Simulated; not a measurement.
# Pb2O6Rb4, r2SCAN: a self-consistent calculation at fixed positions

Program: an electronic-structure code (development build), plane waves with its own PAW datasets. The cell is strained, with displaced atoms. It was generated, and needn't be a real material.

## Input

Lengths are in Å, energies in eV and positions fractional. Keys for the starting density, mixing and convergence are left out.

```yaml
crystal:
  lattice:
    - [5.65503, 3.845842, -0.009269]
    - [5.645254, -3.831703, 0.027739]
    - [-0.010244, 0.029685, -6.250179]
  atoms:
    - { symbol: Pb, position: [0.082889, 0.871326, 0.72687] }
    - { symbol: Pb, position: [0.918197, 0.104689, 0.240397] }
    - { symbol: O, position: [0.135165, 0.093746, 0.973294] }
    - { symbol: O, position: [0.870388, 0.85517, 0.522966] }
    - { symbol: O, position: [0.854199, 0.833092, 0.034724] }
    - { symbol: O, position: [0.11166, 0.132187, 0.448567] }
    - { symbol: O, position: [0.369005, 0.620723, 0.809702] }
    - { symbol: O, position: [0.600729, 0.376093, 0.306671] }
    - { symbol: Rb, position: [0.497774, 0.161869, 0.777985] }
    - { symbol: Rb, position: [0.532809, 0.81549, 0.279604] }
    - { symbol: Rb, position: [0.807403, 0.508227, 0.70411] }
    - { symbol: Rb, position: [0.218077, 0.433486, 0.250243] }
kpoints:
  mp_grid: { grid: [3, 3, 3], shift: [0.0, 0.0, 0.0] }
magnetization:
  spin_polarized: false
scf:
  occupations: { method: fermi_dirac }
  lower_state_search: "off"
hamiltonian:
  pseudopotentials: { kind: paw }
  xc: r2scan
basis:
  ecutwfc: 500
```

## Result

- Free energy: -40363.0579 eV per cell, -3363.5882 eV per atom (its zero depends on the PAW datasets)
- Energy extrapolated to zero smearing: -40363.0569 eV per cell
- Valence electrons: 100
- k-points at the start of the run: 14
- Spin: not polarised

Electrons near each atom are the smooth valence density's integral over a sphere (radii in Å: Pb 1.40, O 0.95, Rb 1.40). The spheres may overlap, only waves up to 11 Å⁻¹ are summed, and the values aren't ionic charges.

| Atom | Electrons |
|---|---|
| Pb 1 | 12.09 |
| Pb 2 | 12.15 |
| O 3 | 5.56 |
| O 4 | 5.64 |
| O 5 | 5.48 |
| O 6 | 5.69 |
| O 7 | 5.50 |
| O 8 | 5.48 |
| Rb 9 | 7.46 |
| Rb 10 | 7.48 |
| Rb 11 | 7.47 |
| Rb 12 | 7.50 |

Long-wave Fourier components of the smooth valence density, as its integral over the cell times exp(-iG·r), in electrons:

| h k l | d, Å | Re | Im |
|---|---|---|---|
| 1 0 0 | 6.358 | 17.0 | 0.94 |
| 0 1 0 | 6.343 | 16.9 | 1.29 |
| 0 0 1 | 6.250 | -2.77 | -1.80 |
| 1 1 0 | 5.650 | 16.7 | 1.86 |
| 0 1 -1 | 4.474 | 14.6 | 1.75 |
| 1 0 1 | 4.471 | 4.60 | -3.50 |
| 1 0 -1 | 4.444 | -8.50 | -4.27 |
| 0 1 1 | 4.430 | -11.4 | -0.51 |
| 1 1 -1 | 4.198 | 3.16 | 0.72 |
| 1 1 1 | 4.184 | -4.38 | 3.47 |
| 1 -1 0 | 3.839 | 22.7 | -1.39 |
| 2 1 0 | 3.385 | 6.02 | -4.48 |
| 1 2 0 | 3.378 | -1.22 | -2.16 |
| 1 -1 1 | 3.285 | 23.3 | -3.94 |

This state isn't known to be the ground state.
